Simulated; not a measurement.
# PtI4, PBE: a self-consistent calculation at fixed positions

Program: an electronic-structure code (development build), plane waves with its own PAW datasets. The cell is a known structure type with other elements put in, then strained and with its atoms displaced. It was generated, and needn't be a real material.

## Input

Lengths are in Å, energies in eV and positions fractional. Keys for the starting density, mixing and convergence are left out.

```yaml
crystal:
  lattice:
    - [5.919174, 0.047746, 0.331434]
    - [0.047746, 5.960924, 0.116231]
    - [0.331434, 0.116231, 6.070532]
  atoms:
    - { symbol: Pt, position: [0.002053, 0.004081, 0.995682] }
    - { symbol: I, position: [0.244943, 0.237863, 0.272423] }
    - { symbol: I, position: [0.761007, 0.719209, 0.253726] }
    - { symbol: I, position: [0.2668, 0.763901, 0.724771] }
    - { symbol: I, position: [0.765117, 0.239713, 0.755725] }
kpoints:
  mp_grid: { grid: [3, 3, 3], shift: [0.5, 0.5, 0.0] }
magnetization:
  spin_polarized: false
scf:
  occupations: { method: fermi_dirac }
  lower_state_search: "off"
hamiltonian:
  pseudopotentials: { kind: paw }
  xc: pbe
basis:
  ecutwfc: 420
```

## Result

- Free energy: -42573.6926 eV per cell, -8514.7385 eV per atom (its zero depends on the PAW datasets)
- Energy extrapolated to zero smearing: -42573.5759 eV per cell
- Valence electrons: 86
- k-points at the start of the run: 14
- Spin: not polarised

Electrons near each atom are the smooth valence density's integral over a sphere (radii in Å: Pt 1.40, I 1.40). The spheres may overlap, only waves up to 11 Å⁻¹ are summed, and the values aren't ionic charges.

| Atom | Electrons |
|---|---|
| Pt 1 | 16.89 |
| I 2 | 14.96 |
| I 3 | 14.99 |
| I 4 | 14.99 |
| I 5 | 15.03 |

Long-wave Fourier components of the smooth valence density, as its integral over the cell times exp(-iG·r), in electrons:

| h k l | d, Å | Re | Im |
|---|---|---|---|
| 0 0 1 | 6.039 | 11.5 | 0.35 |
| 0 1 0 | 5.957 | 16.1 | -0.64 |
| 1 0 0 | 5.892 | 16.9 | -0.24 |
| 1 0 1 | 4.470 | 14.0 | 2.85 |
| 0 1 1 | 4.323 | 13.5 | 2.48 |
| 1 1 0 | 4.216 | 13.4 | -6.27 |
| 0 1 -1 | 4.164 | 13.1 | -5.07 |
| 1 -1 0 | 4.162 | 13.2 | -1.40 |
| 1 0 -1 | 4.003 | 13.4 | 4.64 |
| 1 1 1 | 3.641 | 12.9 | 46.3 |
| 1 -1 1 | 3.513 | 6.35 | -44.0 |
| 1 -1 -1 | 3.348 | 16.7 | 43.1 |
| 1 1 -1 | 3.298 | 12.3 | -43.1 |
| 0 0 2 | 3.020 | -28.7 | 1.49 |

This state isn't known to be the ground state.
